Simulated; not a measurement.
# Al4I2La4, PBE: a self-consistent calculation at fixed positions

Program: an electronic-structure code (development build), plane waves with its own PAW datasets. The cell is strained, with displaced atoms. It was generated, and needn't be a real material.

## Input

Lengths are in Å, energies in eV and positions fractional. Keys for the starting density, mixing and convergence are left out.

```yaml
crystal:
  lattice:
    - [4.29904, 0.025301, -0.000163]
    - [-2.127608, 3.749506, 0.005476]
    - [-0.000656, 0.025085, 17.532438]
  atoms:
    - { symbol: Al, position: [0.667865, 0.345697, 0.000446] }
    - { symbol: Al, position: [0.323416, 0.654638, 0.504876] }
    - { symbol: Al, position: [0.656564, 0.338853, 0.492962] }
    - { symbol: Al, position: [0.33163, 0.665121, 0.994037] }
    - { symbol: I, position: [0.331246, 0.670573, 0.25191] }
    - { symbol: I, position: [0.680574, 0.341014, 0.752582] }
    - { symbol: La, position: [0.011777, 0.007662, 0.122098] }
    - { symbol: La, position: [0.993831, 0.004405, 0.616003] }
    - { symbol: La, position: [0.995407, 0.990677, 0.377866] }
    - { symbol: La, position: [0.979544, 0.982323, 0.878278] }
kpoints:
  mp_grid: { grid: [5, 5, 1], shift: [0.0, 0.0, 0.0] }
magnetization:
  spin_polarized: false
scf:
  occupations: { method: fermi_dirac }
  lower_state_search: "off"
hamiltonian:
  pseudopotentials: { kind: paw }
  xc: pbe
basis:
  ecutwfc: 420
```

## Result

- Free energy: -42183.9594 eV per cell, -4218.3959 eV per atom (its zero depends on the PAW datasets)
- Energy extrapolated to zero smearing: -42183.8634 eV per cell
- Valence electrons: 90
- k-points at the start of the run: 13
- Spin: not polarised

Electrons near each atom are the smooth valence density's integral over a sphere (radii in Å: Al 1.40, I 1.40, La 1.40). The spheres may overlap, only waves up to 11 Å⁻¹ are summed, and the values aren't ionic charges.

| Atom | Electrons |
|---|---|
| Al 1 | 2.29 |
| Al 2 | 2.31 |
| Al 3 | 2.31 |
| Al 4 | 2.29 |
| I 5 | 15.16 |
| I 6 | 15.15 |
| La 7 | 8.21 |
| La 8 | 8.23 |
| La 9 | 8.23 |
| La 10 | 8.24 |

Long-wave Fourier components of the smooth valence density, as the integral over the cell of the density times exp(-iG·r), in electrons:

| h k l | d, Å | Re | Im |
|---|---|---|---|
| 0 0 1 | 17.532 | -0.19 | -0.26 |
| 0 0 2 | 8.766 | -19.0 | 1.21 |
| 0 0 3 | 5.844 | -0.86 | 0.76 |
| 0 0 4 | 4.383 | 5.68 | -2.16 |
| 0 1 0 | 3.762 | 7.35 | 0.98 |
| 1 0 0 | 3.752 | 8.84 | 1.02 |
| 1 -1 0 | 3.714 | 7.04 | 0.07 |
| 0 1 1 | 3.680 | 19.7 | -1.03 |
| 0 1 -1 | 3.676 | -20.0 | 0.85 |
| 1 0 1 | 3.670 | -21.7 | 0.90 |
| 1 0 -1 | 3.667 | 21.4 | -0.28 |
| 1 -1 -1 | 3.634 | -19.3 | -0.25 |
| 1 -1 1 | 3.632 | 18.9 | -0.66 |
| 0 0 5 | 3.506 | 0.77 | 0.97 |

This state isn't known to be the ground state.
